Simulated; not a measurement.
# Zn2Mn4O8, PBE +U: a self-consistent calculation at fixed positions

Program: an electronic-structure code (development build), plane waves with its own PAW datasets. The cell is a known structure type with other elements put in, at an estimated volume. It was generated, and needn't be a real material.

## Input

Lengths are in Å, energies in eV and positions fractional. Keys for the starting density, mixing and convergence are left out.

```yaml
crystal:
  lattice:
    - [0.0, 4.05127768, 4.05127768]
    - [4.05127768, 0.0, 4.05127768]
    - [4.05127768, 4.05127768, 0.0]
  atoms:
    - { symbol: Zn, position: [0.125, 0.125, 0.125] }
    - { symbol: Zn, position: [0.875, 0.875, 0.875] }
    - { symbol: Mn, position: [0.5, 0.5, 0.5], spin: 4.5 }
    - { symbol: Mn, position: [0.0, 0.5, 0.5], spin: -4.5 }
    - { symbol: Mn, position: [0.5, 0.5, 0.0], spin: 4.5 }
    - { symbol: Mn, position: [0.5, 0.0, 0.5], spin: -4.5 }
    - { symbol: O, position: [0.2639, 0.2639, 0.2639] }
    - { symbol: O, position: [0.2917, 0.7361, 0.7361] }
    - { symbol: O, position: [0.2639, 0.2639, 0.7083] }
    - { symbol: O, position: [0.7361, 0.2917, 0.7361] }
    - { symbol: O, position: [0.7083, 0.2639, 0.2639] }
    - { symbol: O, position: [0.7361, 0.7361, 0.7361] }
    - { symbol: O, position: [0.2639, 0.7083, 0.2639] }
    - { symbol: O, position: [0.7361, 0.7361, 0.2917] }
kpoints:
  mp_grid: { grid: [4, 4, 4], shift: [0.0, 0.0, 0.0] }
magnetization:
  spin_polarized: true
scf:
  occupations: { method: cold, width: 0.1049 }
hamiltonian:
  pseudopotentials: { kind: paw }
  xc: pbe
  hubbard:
    projectors: all-electron-ortho-atomic
    sites: [{ species: Mn, l: d, u: 6.61, j: 0.42 }]
basis:
  ecutwfc: 420
```

## Result

- Free energy: -26761.2527 eV per cell, -1911.5180 eV per atom (its zero depends on the PAW datasets)
- Energy extrapolated to zero smearing: -26761.2527 eV per cell
- Valence electrons: 132
- k-points at the start of the run: 36 (the crystal's symmetry wasn't imposed)
- Spin: collinear
- Total spin moment of the cell: about 0.0 μB

Electrons near each atom are the smooth valence density's integral over a sphere (radii in Å: Zn 1.40, Mn 1.40, O 0.95). The spheres may overlap, only waves up to 11 Å⁻¹ are summed, and the values aren't ionic charges. The spin moments are the program's own, from other spheres that don't overlap.

| Atom | Electrons | Spin moment, μB |
|---|---|---|
| Zn 1 | 11.93 | 0.00 |
| Zn 2 | 11.93 | 0.00 |
| Mn 3 | 15.73 | 3.33 |
| Mn 4 | 15.73 | -3.33 |
| Mn 5 | 15.73 | 3.33 |
| Mn 6 | 15.73 | -3.33 |
| O 7 | 5.86 | -0.08 |
| O 8 | 5.86 | 0.08 |
| O 9 | 5.86 | -0.08 |
| O 10 | 5.86 | 0.08 |
| O 11 | 5.86 | 0.08 |
| O 12 | 5.86 | -0.08 |
| O 13 | 5.86 | 0.08 |
| O 14 | 5.86 | -0.08 |

Long-wave Fourier components of the smooth valence density, as the integral over the cell of the density times exp(-iG·r), in electrons:

| h k l | d, Å | Re | Im |
|---|---|---|---|
| 0 0 1 | 4.678 | -16.3 | 0.00 |
| 0 1 0 | 4.678 | -16.3 | 0.00 |
| 1 0 0 | 4.678 | -16.3 | 0.00 |
| 1 1 1 | 4.678 | 16.3 | 0.00 |
| 0 1 -1 | 2.865 | 17.5 | 0.00 |
| 1 0 -1 | 2.865 | 17.4 | 0.00 |
| 1 1 2 | 2.865 | -17.4 | 0.00 |
| 1 2 1 | 2.865 | -17.4 | 0.00 |
| 1 -1 0 | 2.865 | 17.4 | 0.00 |
| 2 1 1 | 2.865 | -17.5 | 0.00 |
| 0 1 2 | 2.443 | -27.0 | 0.00 |
| 0 2 1 | 2.443 | -27.0 | 0.00 |
| 1 0 2 | 2.443 | -27.0 | 0.00 |
| 1 1 -1 | 2.443 | 27.1 | 0.00 |

This state isn't known to be the ground state.
